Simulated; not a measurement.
# O4Ba2Zr, PBE: a self-consistent calculation at fixed positions

Program: an electronic-structure code (development build), plane waves with its own PAW datasets. The cell is strained, with displaced atoms. It was generated, and needn't be a real material.

## Input

Lengths are in Å, energies in eV and positions fractional. Keys for the starting density, mixing and convergence are left out.

```yaml
crystal:
  lattice:
    - [-0.009877, 4.139194, 0.009462]
    - [4.067225, -0.009877, 0.003167]
    - [2.023557, 2.049371, -6.774927]
  atoms:
    - { symbol: O, position: [0.162579, 0.181129, 0.645682] }
    - { symbol: O, position: [0.813164, 0.806085, 0.335196] }
    - { symbol: Ba, position: [0.362125, 0.358315, 0.301729] }
    - { symbol: Ba, position: [0.65808, 0.665628, 0.698878] }
    - { symbol: Zr, position: [0.988869, 0.998939, 0.011215] }
    - { symbol: O, position: [0.489838, 0.981844, 0.004845] }
    - { symbol: O, position: [0.018508, 0.529047, 0.99217] }
kpoints:
  mp_grid: { grid: [5, 5, 3], shift: [0.0, 0.0, 0.0] }
magnetization:
  spin_polarized: false
scf:
  occupations: { method: fermi_dirac }
  lower_state_search: "off"
hamiltonian:
  pseudopotentials: { kind: paw }
  xc: pbe
basis:
  ecutwfc: 420
```

## Result

- Free energy: -18363.5928 eV per cell, -2623.3704 eV per atom (its zero depends on the PAW datasets)
- Energy extrapolated to zero smearing: -18363.5928 eV per cell
- Valence electrons: 56
- k-points at the start of the run: 38
- Spin: not polarised

Electrons near each atom are the smooth valence density's integral over a sphere (radii in Å: O 0.95, Ba 1.40, Zr 1.40). The spheres may overlap, only waves up to 11 Å⁻¹ are summed, and the values aren't ionic charges.

| Atom | Electrons |
|---|---|
| O 1 | 5.61 |
| O 2 | 5.64 |
| Ba 3 | 7.50 |
| Ba 4 | 7.44 |
| Zr 5 | 10.46 |
| O 6 | 5.75 |
| O 7 | 5.78 |

Long-wave Fourier components of the smooth valence density, as its integral over the cell times exp(-iG·r), in electrons:

| h k l | d, Å | Re | Im |
|---|---|---|---|
| 0 0 1 | 6.781 | 10.1 | -0.96 |
| 1 0 0 | 3.964 | 6.06 | 0.32 |
| 1 0 1 | 3.954 | 6.63 | 0.59 |
| 0 1 0 | 3.897 | 5.70 | 2.18 |
| 0 1 1 | 3.894 | 7.10 | 1.74 |
| 0 0 2 | 3.391 | 5.86 | -1.21 |
| 1 0 -1 | 3.060 | 3.45 | -0.93 |
| 1 0 2 | 3.046 | 3.72 | -2.78 |
| 0 1 -1 | 3.026 | 3.68 | 1.88 |
| 0 1 2 | 3.021 | 3.41 | -2.15 |
| 1 -1 0 | 2.908 | 12.2 | 0.67 |
| 1 1 1 | 2.894 | 12.1 | 1.16 |
| 1 -1 -1 | 2.675 | -9.02 | 0.78 |
| 1 -1 1 | 2.671 | -10.4 | -0.73 |

This state isn't known to be the ground state.
